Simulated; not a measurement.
# K7CuAs, PBE: a self-consistent calculation at fixed positions

Program: an electronic-structure code (development build), plane waves with its own PAW datasets. The system is an isolated atom, molecule or cluster in a periodic box.

## Input

Lengths are in Å, energies in eV and positions fractional. Keys for the starting density, mixing and convergence are left out.

```yaml
crystal:
  lattice:
    - [16.569153, 0.0, 0.0]
    - [0.0, 16.569153, 0.0]
    - [0.0, 0.0, 16.569153]
  atoms:
    - { symbol: K, position: [0.346815838, 0.411541368, 0.417325662] }
    - { symbol: K, position: [0.5, 0.5, 0.3108009] }
    - { symbol: K, position: [0.653184162, 0.411541368, 0.417325662] }
    - { symbol: K, position: [0.500015318, 0.323109268, 0.519893178] }
    - { symbol: Cu, position: [0.5, 0.5, 0.631444711], spin: 1 }
    - { symbol: As, position: [0.5, 0.5, 0.5] }
    - { symbol: K, position: [0.5, 0.676864199, 0.417325662] }
    - { symbol: K, position: [0.346831157, 0.5884321, 0.519893178] }
    - { symbol: K, position: [0.65319948, 0.5884321, 0.519893178] }
kpoints:
  mp_grid: { grid: [1, 1, 1], shift: [0.0, 0.0, 0.0] }
magnetization:
  spin_polarized: true
scf:
  occupations: { method: fermi_dirac }
hamiltonian:
  pseudopotentials: { kind: paw }
  xc: pbe
total_charge: 1
basis:
  ecutwfc: 420
```

## Result

- Free energy: -22239.2281 eV per cell, -2471.0253 eV per atom (its zero depends on the PAW datasets)
- Energy extrapolated to zero smearing: -22239.0891 eV per cell
- Valence electrons: 96
- k-points at the start of the run: 1
- Spin: collinear
- Total spin moment of the cell: about 1.6 μB

Electrons near each atom are the smooth valence density's integral over a sphere (radii in Å: K 1.40, Cu 1.40, As 1.40). The spheres may overlap, only waves up to 11 Å⁻¹ are summed, and the values aren't ionic charges. The spin moments are the program's own, from other spheres that don't overlap.

| Atom | Electrons | Spin moment, μB |
|---|---|---|
| K 1 | 7.84 | 0.03 |
| K 2 | 7.85 | 0.01 |
| K 3 | 7.84 | 0.03 |
| K 4 | 7.85 | 0.01 |
| Cu 5 | 18.36 | 0.04 |
| As 6 | 14.28 | 0.05 |
| K 7 | 7.84 | 0.03 |
| K 8 | 7.85 | 0.01 |
| K 9 | 7.85 | 0.01 |

Long-wave Fourier components of the smooth valence density, as its integral over the cell times exp(-iG·r), in electrons:

| h k l | d, Å | Re | Im |
|---|---|---|---|
| 0 0 1 | 16.569 | -78.9 | -3.92 |
| 0 1 0 | 16.569 | -79.5 | 0.01 |
| 1 0 0 | 16.569 | -79.5 | 0.00 |
| 0 1 1 | 11.716 | 63.4 | 0.66 |
| 0 1 -1 | 11.716 | 64.9 | -0.98 |
| 1 0 1 | 11.716 | 64.2 | 0.82 |
| 1 0 -1 | 11.716 | 64.2 | -0.83 |
| 1 1 0 | 11.716 | 65.9 | 0.03 |
| 1 -1 0 | 11.716 | 65.9 | -0.03 |
| 1 1 1 | 9.566 | -53.4 | 1.39 |
| 1 1 -1 | 9.566 | -50.6 | -1.99 |
| 1 -1 1 | 9.566 | -50.6 | 1.99 |
| 1 -1 -1 | 9.566 | -53.4 | -1.38 |
| 0 0 2 | 8.285 | 42.4 | 2.56 |

This state isn't known to be the ground state.
